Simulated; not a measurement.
# H8Cl8, a composed functional: a self-consistent calculation at fixed positions

Program: an electronic-structure code (development build), plane waves with its own PAW datasets. The cell is a slab in vacuum. It was generated, and needn't be a real material.

## Input

Lengths are in Å, energies in eV and positions fractional. Keys for the starting density, mixing and convergence are left out.

```yaml
crystal:
  lattice:
    - [3.876541, 0.0, 0.0]
    - [0.650787, 6.629276, 0.0]
    - [0.0, 0.0, 28.09358944]
  atoms:
    - { symbol: H, position: [0.004546, 0.728704, 0.30256013] }
    - { symbol: H, position: [0.900813, 0.335977, 0.41754097] }
    - { symbol: H, position: [0.734534, 0.003107, 0.53551375] }
    - { symbol: H, position: [0.625523, 0.641361, 0.65212073] }
    - { symbol: H, position: [0.834569, 0.09533, 0.34160114] }
    - { symbol: H, position: [0.656275, 0.757855, 0.45730614] }
    - { symbol: H, position: [0.530366, 0.395707, 0.57607549] }
    - { symbol: H, position: [0.353232, 0.048694, 0.69251105] }
    - { symbol: Cl, position: [0.117818, 0.778241, 0.3375138] }
    - { symbol: Cl, position: [0.998574, 0.402554, 0.4583227] }
    - { symbol: Cl, position: [0.852659, 0.067148, 0.57088817] }
    - { symbol: Cl, position: [0.707571, 0.723195, 0.69743987] }
    - { symbol: Cl, position: [0.64053, 0.275103, 0.33951118] }
    - { symbol: Cl, position: [0.533043, 0.930825, 0.45234615] }
    - { symbol: Cl, position: [0.369355, 0.567046, 0.5701906] }
    - { symbol: Cl, position: [0.204106, 0.216723, 0.69018734] }
kpoints:
  mp_grid: { grid: [5, 3, 1], shift: [0.5, 0.0, 0.0] }
magnetization:
  spin_polarized: false
scf:
  occupations: { method: fermi_dirac }
  lower_state_search: "off"
hamiltonian:
  pseudopotentials: { kind: paw }
  xc: { exchange: r2scan, correlation: pbe }
efield:
  axis: 3
  dipole_correction: true
  amplitude: 0.297
basis:
  ecutwfc: 500
```

## Result

- Free energy: -8804.7388 eV per cell, -550.2962 eV per atom (its zero depends on the PAW datasets)
- Energy extrapolated to zero smearing: -8804.7387 eV per cell
- Valence electrons: 64
- k-points at the start of the run: 8
- Spin: not polarised

Electrons near each atom are the smooth valence density's integral over a sphere (radii in Å: H 0.66, Cl 1.28). The spheres may overlap, only waves up to 11 Å⁻¹ are summed, and the values aren't ionic charges.

| Atom | Electrons |
|---|---|
| H 1 | 1.00 |
| H 2 | 0.76 |
| H 3 | 0.91 |
| H 4 | 0.61 |
| H 5 | 0.69 |
| H 6 | 0.87 |
| H 7 | 0.80 |
| H 8 | 0.87 |
| Cl 9 | 6.50 |
| Cl 10 | 6.35 |
| Cl 11 | 6.45 |
| Cl 12 | 6.24 |
| Cl 13 | 6.32 |
| Cl 14 | 6.44 |
| Cl 15 | 6.40 |
| Cl 16 | 6.44 |

Long-wave Fourier components of the smooth valence density, as its integral over the cell times exp(-iG·r), in electrons:

| h k l | d, Å | Re | Im |
|---|---|---|---|
| 0 0 1 | 28.094 | -43.5 | 3.28 |
| 0 0 2 | 14.047 | 4.28 | 0.11 |
| 0 0 3 | 9.364 | 14.5 | -4.67 |
| 0 0 4 | 7.023 | -3.36 | 1.36 |
| 0 1 0 | 6.629 | 1.53 | -0.76 |
| 0 1 1 | 6.452 | -0.94 | 0.97 |
| 0 1 -1 | 6.452 | -0.78 | 1.56 |
| 0 1 2 | 5.995 | -0.25 | -0.93 |
| 0 1 -2 | 5.995 | -0.53 | -2.39 |
| 0 0 5 | 5.619 | -11.5 | 6.31 |
| 0 1 3 | 5.411 | 0.41 | -0.43 |
| 0 1 -3 | 5.411 | 1.08 | 1.55 |
| 0 1 4 | 4.821 | 0.69 | 1.73 |
| 0 1 -4 | 4.821 | -0.36 | 0.51 |

This state isn't known to be the ground state.
